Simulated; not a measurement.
# Cr2O4, PBE: a self-consistent calculation at fixed positions

Program: an electronic-structure code (development build), plane waves with its own PAW datasets. The cell is a known structure type with other elements put in, at an estimated volume. It was generated, and needn't be a real material.

## Input

Lengths are in Å, energies in eV and positions fractional. Keys for the starting density, mixing and convergence are left out.

```yaml
crystal:
  lattice:
    - [4.4973975, 0.0, 0.0]
    - [0.0, 4.4973975, 0.0]
    - [0.0, 0.0, 2.95637179]
  atoms:
    - { symbol: Cr, position: [0.0, 0.0, 0.0], spin: -3.02 }
    - { symbol: Cr, position: [0.5, 0.5, 0.5], spin: -3.02 }
    - { symbol: O, position: [0.304, 0.304, 0.0] }
    - { symbol: O, position: [0.696, 0.696, 0.0] }
    - { symbol: O, position: [0.804, 0.196, 0.5] }
    - { symbol: O, position: [0.196, 0.804, 0.5] }
kpoints:
  mp_grid: { grid: [4, 4, 6], shift: [0.0, 0.0, 0.5] }
magnetization:
  spin_polarized: true
scf:
  occupations: { method: fermi_dirac }
  lower_state_search: "off"
hamiltonian:
  pseudopotentials: { kind: paw }
  xc: pbe
basis:
  ecutwfc: 420
```

## Result

- Free energy: -9026.7688 eV per cell, -1504.4615 eV per atom (its zero depends on the PAW datasets)
- Valence electrons: 52
- Spin: collinear
- Total spin moment of the cell: about -4.0 μB

Electrons near each atom are the smooth valence density's integral over a sphere (radii in Å: Cr 1.40, O 0.95). The spheres may overlap, only waves up to 11 Å⁻¹ are summed, and the values aren't ionic charges. The spin moments are the program's own, from other spheres that don't overlap.

| Atom | Electrons | Spin moment, μB |
|---|---|---|
| Cr 1 | 14.39 | -1.79 |
| Cr 2 | 14.39 | -1.79 |
| O 3 | 5.70 | 0.08 |
| O 4 | 5.70 | 0.08 |
| O 5 | 5.70 | 0.08 |
| O 6 | 5.70 | 0.08 |

Long-wave Fourier components of the smooth valence density, as its integral over the cell times exp(-iG·r), in electrons:

| h k l | d, Å | Re | Im |
|---|---|---|---|
| 1 1 0 | 3.180 | 21.0 | 0.00 |
| 1 -1 0 | 3.180 | 21.0 | 0.00 |
| 0 1 1 | 2.470 | 10.9 | 0.00 |
| 0 1 -1 | 2.470 | 10.9 | 0.00 |
| 1 0 1 | 2.470 | 10.9 | 0.00 |
| 1 0 -1 | 2.470 | 10.9 | 0.00 |
| 0 2 0 | 2.249 | 4.01 | 0.00 |
| 2 0 0 | 2.249 | 4.01 | 0.00 |
| 1 1 1 | 2.165 | -11.8 | 0.00 |
| 1 1 -1 | 2.165 | -11.8 | 0.00 |
| 1 -1 1 | 2.165 | 11.8 | 0.00 |
| 1 -1 -1 | 2.165 | 11.8 | 0.00 |
| 1 2 0 | 2.011 | 7.23 | 0.00 |
| 1 -2 0 | 2.011 | -7.23 | 0.00 |

This state isn't known to be the ground state.
